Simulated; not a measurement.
# Ir4Sb4S4, PBE: a self-consistent calculation at fixed positions

Program: an electronic-structure code (development build), plane waves with its own PAW datasets. The cell is a slab in vacuum. It was generated, and needn't be a real material.

## Input

Lengths are in Å, energies in eV and positions fractional. Keys for the starting density, mixing and convergence are left out.

```yaml
crystal:
  lattice:
    - [6.180336, 0.0, 0.0]
    - [0.102984, 6.078137, 0.0]
    - [0.0, 0.0, 17.67898]
  atoms:
    - { symbol: Ir, position: [0.982249, 0.006171, 0.254559] }
    - { symbol: Ir, position: [0.493605, 0.995941, 0.07763] }
    - { symbol: Ir, position: [0.484766, 0.513781, 0.255224] }
    - { symbol: Ir, position: [0.994338, 0.494288, 0.084163] }
    - { symbol: Sb, position: [0.365424, 0.385163, 0.043476] }
    - { symbol: Sb, position: [0.865783, 0.632956, 0.293221] }
    - { symbol: Sb, position: [0.877107, 0.134961, 0.038842] }
    - { symbol: Sb, position: [0.354456, 0.882974, 0.296394] }
    - { symbol: S, position: [0.628447, 0.621661, 0.121623] }
    - { symbol: S, position: [0.109887, 0.389792, 0.213578] }
    - { symbol: S, position: [0.117512, 0.87063, 0.123967] }
    - { symbol: S, position: [0.611413, 0.122061, 0.213385] }
kpoints:
  mp_grid: { grid: [3, 3, 1], shift: [0.0, 0.0, 0.0] }
magnetization:
  spin_polarized: false
scf:
  occupations: { method: fermi_dirac }
  lower_state_search: "off"
hamiltonian:
  pseudopotentials: { kind: paw }
  xc: pbe
basis:
  ecutwfc: 420
```

## Result

- Free energy: -77284.6928 eV per cell, -6440.3911 eV per atom (its zero depends on the PAW datasets)
- Energy extrapolated to zero smearing: -77284.5394 eV per cell
- Valence electrons: 152
- k-points at the start of the run: 5
- Spin: not polarised

Electrons near each atom are the smooth valence density's integral over a sphere (radii in Å: Ir 1.40, Sb 1.40, S 1.32). The spheres may overlap, only waves up to 11 Å⁻¹ are summed, and the values aren't ionic charges.

| Atom | Electrons |
|---|---|
| Ir 1 | 15.99 |
| Ir 2 | 15.87 |
| Ir 3 | 15.94 |
| Ir 4 | 16.11 |
| Sb 5 | 13.21 |
| Sb 6 | 13.22 |
| Sb 7 | 13.19 |
| Sb 8 | 13.22 |
| S 9 | 5.31 |
| S 10 | 5.33 |
| S 11 | 5.26 |
| S 12 | 5.26 |

Long-wave Fourier components of the smooth valence density, as its integral over the cell times exp(-iG·r), in electrons:

| h k l | d, Å | Re | Im |
|---|---|---|---|
| 0 0 1 | 17.679 | 59.5 | -105 |
| 0 0 2 | 8.839 | -23.8 | -39.6 |
| 1 0 0 | 6.179 | 1.61 | -0.79 |
| 0 1 0 | 6.078 | -0.55 | 0.99 |
| 0 0 3 | 5.893 | 28.5 | -0.60 |
| 1 0 1 | 5.833 | 0.04 | -1.42 |
| 1 0 -1 | 5.833 | 1.11 | 1.28 |
| 0 1 1 | 5.748 | 10.5 | -18.4 |
| 0 1 -1 | 5.748 | -13.0 | -19.4 |
| 1 0 2 | 5.065 | -0.92 | -0.98 |
| 1 0 -2 | 5.065 | -1.03 | 0.51 |
| 0 1 2 | 5.008 | -14.2 | -22.1 |
| 0 1 -2 | 5.008 | 13.8 | -26.8 |
| 0 0 4 | 4.420 | 32.6 | -60.7 |

This state isn't known to be the ground state.
